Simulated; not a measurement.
# K3Au3Sb2, a composed functional: a self-consistent calculation at fixed positions

Program: an electronic-structure code (development build), plane waves with its own PAW datasets. The cell is a slab in vacuum. It was generated, and needn't be a real material.

## Input

Lengths are in Å, energies in eV and positions fractional. Keys for the starting density, mixing and convergence are left out.

```yaml
crystal:
  lattice:
    - [6.334239, 0.0, 0.0]
    - [3.102007, -7.572409, 0.0]
    - [0.0, 0.0, 21.2012726]
  atoms:
    - { symbol: K, position: [0.544939, 0.546883, 0.41795721] }
    - { symbol: Au, position: [0.781402, 0.089336, 0.54020321] }
    - { symbol: Au, position: [0.554072, 0.032219, 0.40091933] }
    - { symbol: Au, position: [0.069154, 0.008505, 0.42935311] }
    - { symbol: Sb, position: [0.914816, 0.816598, 0.48379454] }
    - { symbol: Sb, position: [0.612522, 0.441571, 0.59908067] }
    - { symbol: K, position: [0.179982, 0.352523, 0.53461256] }
    - { symbol: K, position: [0.375042, 0.862649, 0.57216206] }
kpoints:
  mp_grid: { grid: [3, 3, 1], shift: [0.5, 0.0, 0.0] }
magnetization:
  spin_polarized: false
scf:
  occupations: { method: gaussian, width: 0.059 }
  lower_state_search: "off"
hamiltonian:
  pseudopotentials: { kind: paw }
  xc: { exchange: r2scan, correlation: pbe }
efield:
  axis: 3
  dipole_correction: true
basis:
  ecutwfc: 500
```

## Result

- Free energy: -57108.5451 eV per cell, -7138.5681 eV per atom (its zero depends on the PAW datasets)
- Energy extrapolated to zero smearing: -57108.5448 eV per cell
- Valence electrons: 114
- k-points at the start of the run: 5
- Spin: not polarised

Electrons near each atom are the smooth valence density's integral over a sphere (radii in Å: K 1.40, Au 1.40, Sb 1.40). The spheres may overlap, only waves up to 11 Å⁻¹ are summed, and the values aren't ionic charges.

| Atom | Electrons |
|---|---|
| K 1 | 7.79 |
| Au 2 | 17.92 |
| Au 3 | 17.69 |
| Au 4 | 17.86 |
| Sb 5 | 13.32 |
| Sb 6 | 12.99 |
| K 7 | 7.83 |
| K 8 | 7.83 |

Long-wave Fourier components of the smooth valence density, as its integral over the cell times exp(-iG·r), in electrons:

| h k l | d, Å | Re | Im |
|---|---|---|---|
| 0 0 1 | 21.201 | -102 | -5.71 |
| 0 0 2 | 10.601 | 69.0 | 8.91 |
| 0 1 0 | 7.572 | 35.2 | -4.33 |
| 0 1 1 | 7.131 | -28.5 | -14.0 |
| 0 1 -1 | 7.131 | -36.3 | 20.2 |
| 0 0 3 | 7.067 | -28.6 | -8.04 |
| 0 1 2 | 6.162 | 17.5 | 26.6 |
| 0 1 -2 | 6.162 | 32.0 | -26.9 |
| 1 0 0 | 5.862 | -5.28 | 20.1 |
| 1 1 0 | 5.826 | 22.0 | 11.5 |
| 1 0 1 | 5.650 | -2.73 | -19.3 |
| 1 0 -1 | 5.650 | 4.25 | -16.3 |
| 1 1 1 | 5.617 | -16.5 | -4.24 |
| 1 1 -1 | 5.617 | -23.0 | -19.9 |

This state isn't known to be the ground state.
